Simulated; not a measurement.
# Yb2Bi4Mg4, PBE: a self-consistent calculation at fixed positions

Program: an electronic-structure code (development build), plane waves with its own PAW datasets. The cell is strained, with displaced atoms. It was generated, and needn't be a real material.

## Input

Lengths are in Å, energies in eV and positions fractional. Keys for the starting density, mixing and convergence are left out.

```yaml
crystal:
  lattice:
    - [7.522867, 4.605711, 0.055774]
    - [-2.155512, 3.995838, -0.052869]
    - [2.771557, 4.25275, 7.568629]
  atoms:
    - { symbol: Yb, position: [0.994759, 0.018104, 0.019436] }
    - { symbol: Yb, position: [0.511049, 0.512802, 0.006533] }
    - { symbol: Bi, position: [0.212137, 0.901783, 0.247913] }
    - { symbol: Bi, position: [0.719829, 0.418849, 0.234639] }
    - { symbol: Bi, position: [0.294553, 0.639437, 0.765846] }
    - { symbol: Bi, position: [0.796784, 0.055366, 0.759837] }
    - { symbol: Mg, position: [0.029995, 0.715466, 0.612646] }
    - { symbol: Mg, position: [0.50326, 0.195965, 0.660862] }
    - { symbol: Mg, position: [0.473593, 0.873404, 0.356448] }
    - { symbol: Mg, position: [0.985377, 0.357119, 0.359621] }
kpoints:
  mp_grid: { grid: [3, 4, 3], shift: [0.0, 0.5, 0.0] }
magnetization:
  spin_polarized: false
scf:
  occupations: { method: fermi_dirac }
  lower_state_search: "off"
hamiltonian:
  pseudopotentials: { kind: paw }
  xc: pbe
basis:
  ecutwfc: 420
```

## Result

- Free energy: -84875.3466 eV per cell, -8487.5347 eV per atom (its zero depends on the PAW datasets)
- Energy extrapolated to zero smearing: -84875.2637 eV per cell
- Valence electrons: 148
- k-points at the start of the run: 18
- Spin: not polarised

Electrons near each atom are the smooth valence density's integral over a sphere (radii in Å: Yb 1.40, Bi 1.40, Mg 1.40). The spheres may overlap, only waves up to 11 Å⁻¹ are summed, and the values aren't ionic charges.

| Atom | Electrons |
|---|---|
| Yb 1 | 21.98 |
| Yb 2 | 21.98 |
| Bi 3 | 13.08 |
| Bi 4 | 13.03 |
| Bi 5 | 13.04 |
| Bi 6 | 13.06 |
| Mg 7 | 8.99 |
| Mg 8 | 8.88 |
| Mg 9 | 8.83 |
| Mg 10 | 8.87 |

Long-wave Fourier components of the smooth valence density, as its integral over the cell times exp(-iG·r), in electrons:

| h k l | d, Å | Re | Im |
|---|---|---|---|
| 1 0 1 | 7.659 | -1.94 | 0.37 |
| 0 0 1 | 7.565 | 24.3 | -4.15 |
| 1 0 0 | 7.565 | 0.78 | 0.18 |
| 1 0 2 | 4.404 | 5.97 | -1.60 |
| 2 0 1 | 4.404 | 0.71 | -3.13 |
| 0 1 0 | 4.370 | 4.18 | 4.74 |
| 1 0 -1 | 4.350 | -2.86 | 7.51 |
| 0 1 1 | 4.314 | -4.30 | 0.91 |
| 1 1 1 | 4.123 | -2.68 | -3.31 |
| 1 -1 0 | 3.943 | 6.51 | -1.82 |
| 2 0 2 | 3.829 | 56.0 | -11.2 |
| 0 0 2 | 3.783 | -8.12 | -4.47 |
| 2 0 0 | 3.783 | 32.0 | 1.98 |
| 1 1 0 | 3.643 | 52.7 | -4.01 |

This state isn't known to be the ground state.
